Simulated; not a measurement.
# TbIrO6Ba2, PBE: a self-consistent calculation at fixed positions

Program: an electronic-structure code (development build), plane waves with its own PAW datasets. The cell is a slab in vacuum. It was generated, and needn't be a real material.

## Input

Lengths are in Å, energies in eV and positions fractional. Keys for the starting density, mixing and convergence are left out.

```yaml
crystal:
  lattice:
    - [5.922085, 0.0, 0.0]
    - [-2.925375, -5.309042, 0.0]
    - [0.0, 0.0, 13.135971]
  atoms:
    - { symbol: Tb, position: [0.210132, 0.792086, 0.338523] }
    - { symbol: Ir, position: [0.848038, 0.108553, 0.128689] }
    - { symbol: O, position: [0.023901, 0.980661, 0.235258] }
    - { symbol: O, position: [0.016339, 0.44283, 0.22474] }
    - { symbol: O, position: [0.719013, 0.281639, 0.05616] }
    - { symbol: O, position: [0.738714, 0.833636, 0.058562] }
    - { symbol: O, position: [0.208765, 0.292129, 0.065626] }
    - { symbol: O, position: [0.568837, 0.005086, 0.230464] }
    - { symbol: Ba, position: [0.545638, 0.437872, 0.239813] }
    - { symbol: Ba, position: [0.233444, 0.82482, 0.055805] }
kpoints:
  mp_grid: { grid: [4, 4, 1], shift: [0.5, 0.5, 0.0] }
magnetization:
  spin_polarized: false
scf:
  occupations: { method: gaussian, width: 0.236 }
  lower_state_search: "off"
hamiltonian:
  pseudopotentials: { kind: paw }
  xc: pbe
basis:
  ecutwfc: 420
```

## Result

- Free energy: -37178.3812 eV per cell, -3717.8381 eV per atom (its zero depends on the PAW datasets)
- Energy extrapolated to zero smearing: -37177.8561 eV per cell
- Valence electrons: 92
- k-points at the start of the run: 8
- Spin: not polarised

Electrons near each atom are the smooth valence density's integral over a sphere (radii in Å: Tb 1.40, Ir 1.40, O 0.95, Ba 1.40). The spheres may overlap, only waves up to 11 Å⁻¹ are summed, and the values aren't ionic charges.

| Atom | Electrons |
|---|---|
| Tb 1 | 16.89 |
| Ir 2 | 16.86 |
| O 3 | 5.56 |
| O 4 | 5.56 |
| O 5 | 5.63 |
| O 6 | 5.73 |
| O 7 | 5.50 |
| O 8 | 5.64 |
| Ba 9 | 7.34 |
| Ba 10 | 7.32 |

Long-wave Fourier components of the smooth valence density, as the integral over the cell of the density times exp(-iG·r), in electrons:

| h k l | d, Å | Re | Im |
|---|---|---|---|
| 0 0 1 | 13.136 | 30.0 | -64.3 |
| 0 0 2 | 6.568 | -14.2 | -21.9 |
| 0 1 0 | 5.309 | 17.7 | 2.02 |
| 1 0 0 | 5.187 | 12.2 | -1.97 |
| 1 -1 0 | 5.157 | -15.1 | 5.35 |
| 0 1 1 | 4.922 | 10.1 | -26.3 |
| 0 1 -1 | 4.922 | 5.55 | -2.36 |
| 1 0 1 | 4.824 | 1.62 | 5.74 |
| 1 0 -1 | 4.824 | 6.63 | 23.8 |
| 1 -1 1 | 4.801 | 7.47 | 25.1 |
| 1 -1 -1 | 4.801 | 2.02 | 1.80 |
| 0 0 3 | 4.379 | 7.91 | -8.28 |
| 0 1 2 | 4.129 | -22.2 | -10.7 |
| 0 1 -2 | 4.129 | 20.8 | 4.94 |

This state isn't known to be the ground state. Spin polarisation was switched off, and a magnetic state may lie much lower.
